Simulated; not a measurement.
# Nb4Au4Si4, RPBE with spin-orbit coupling: a self-consistent calculation at fixed positions

Program: an electronic-structure code (development build), plane waves with its own PAW datasets. The cell is a known structure type with other elements put in, then strained and with its atoms displaced. It was generated, and needn't be a real material.

## Input

Lengths are in Å, energies in eV and positions fractional. Keys for the starting density, mixing and convergence are left out.

```yaml
crystal:
  lattice:
    - [6.399225, 0.013253, -0.002058]
    - [0.00789, 3.834103, 0.001962]
    - [-0.002362, 0.00378, 7.401951]
  atoms:
    - { symbol: Nb, position: [0.040811, 0.257023, 0.166082] }
    - { symbol: Nb, position: [0.469314, 0.731231, 0.665548] }
    - { symbol: Nb, position: [0.512096, 0.247052, 0.345116] }
    - { symbol: Nb, position: [0.971596, 0.74067, 0.816116] }
    - { symbol: Au, position: [0.135983, 0.256869, 0.554018] }
    - { symbol: Au, position: [0.362655, 0.772979, 0.087169] }
    - { symbol: Au, position: [0.64001, 0.246488, 0.913913] }
    - { symbol: Au, position: [0.851113, 0.72698, 0.426865] }
    - { symbol: Si, position: [0.76641, 0.245082, 0.619176] }
    - { symbol: Si, position: [0.734057, 0.755205, 0.147536] }
    - { symbol: Si, position: [0.257916, 0.227218, 0.860138] }
    - { symbol: Si, position: [0.207362, 0.764014, 0.377244] }
kpoints:
  mp_grid: { grid: [3, 5, 3], shift: [0.5, 0.0, 0.5] }
magnetization:
  noncollinear: true
  spin_orbit: true
scf:
  occupations: { method: gaussian, width: 0.025 }
hamiltonian:
  pseudopotentials: { kind: paw_fr }
  xc: rpbe
basis:
  ecutwfc: 420
```

## Result

- Free energy: -73600.8898 eV per cell, -6133.4075 eV per atom (its zero depends on the PAW datasets)
- Energy extrapolated to zero smearing: -73600.8897 eV per cell
- Valence electrons: 144
- k-points at the start of the run: 23
- Spin: spinor wavefunctions, with every site's spin moment under 0.01 μB

Electrons near each atom are the smooth valence density's integral over a sphere (radii in Å: Nb 1.40, Au 1.40, Si 1.40). The spheres may overlap, only waves up to 11 Å⁻¹ are summed, and the values aren't ionic charges.

| Atom | Electrons |
|---|---|
| Nb 1 | 11.41 |
| Nb 2 | 11.40 |
| Nb 3 | 11.43 |
| Nb 4 | 11.36 |
| Au 5 | 18.50 |
| Au 6 | 18.28 |
| Au 7 | 18.24 |
| Au 8 | 18.54 |
| Si 9 | 4.22 |
| Si 10 | 4.05 |
| Si 11 | 3.94 |
| Si 12 | 4.38 |

Long-wave Fourier components of the smooth valence density, as its integral over the cell times exp(-iG·r), in electrons:

| h k l | d, Å | Re | Im |
|---|---|---|---|
| 0 0 1 | 7.402 | -4.76 | -1.17 |
| 1 0 0 | 6.399 | -0.31 | -1.02 |
| 1 0 -1 | 4.843 | -12.7 | 0.12 |
| 1 0 1 | 4.839 | -20.4 | -0.48 |
| 0 1 0 | 3.834 | -1.49 | -0.36 |
| 0 0 2 | 3.701 | 14.1 | 1.64 |
| 0 1 1 | 3.406 | 4.95 | -0.93 |
| 0 1 -1 | 3.403 | 3.23 | 1.38 |
| 1 1 0 | 3.295 | -4.36 | -2.77 |
| 1 -1 0 | 3.283 | -1.21 | -1.76 |
| 1 0 -2 | 3.205 | 30.9 | -0.44 |
| 1 0 2 | 3.203 | -28.5 | -0.73 |
| 2 0 0 | 3.200 | 12.5 | -0.32 |
| 1 1 1 | 3.011 | 22.2 | 3.52 |

This state isn't known to be the ground state.
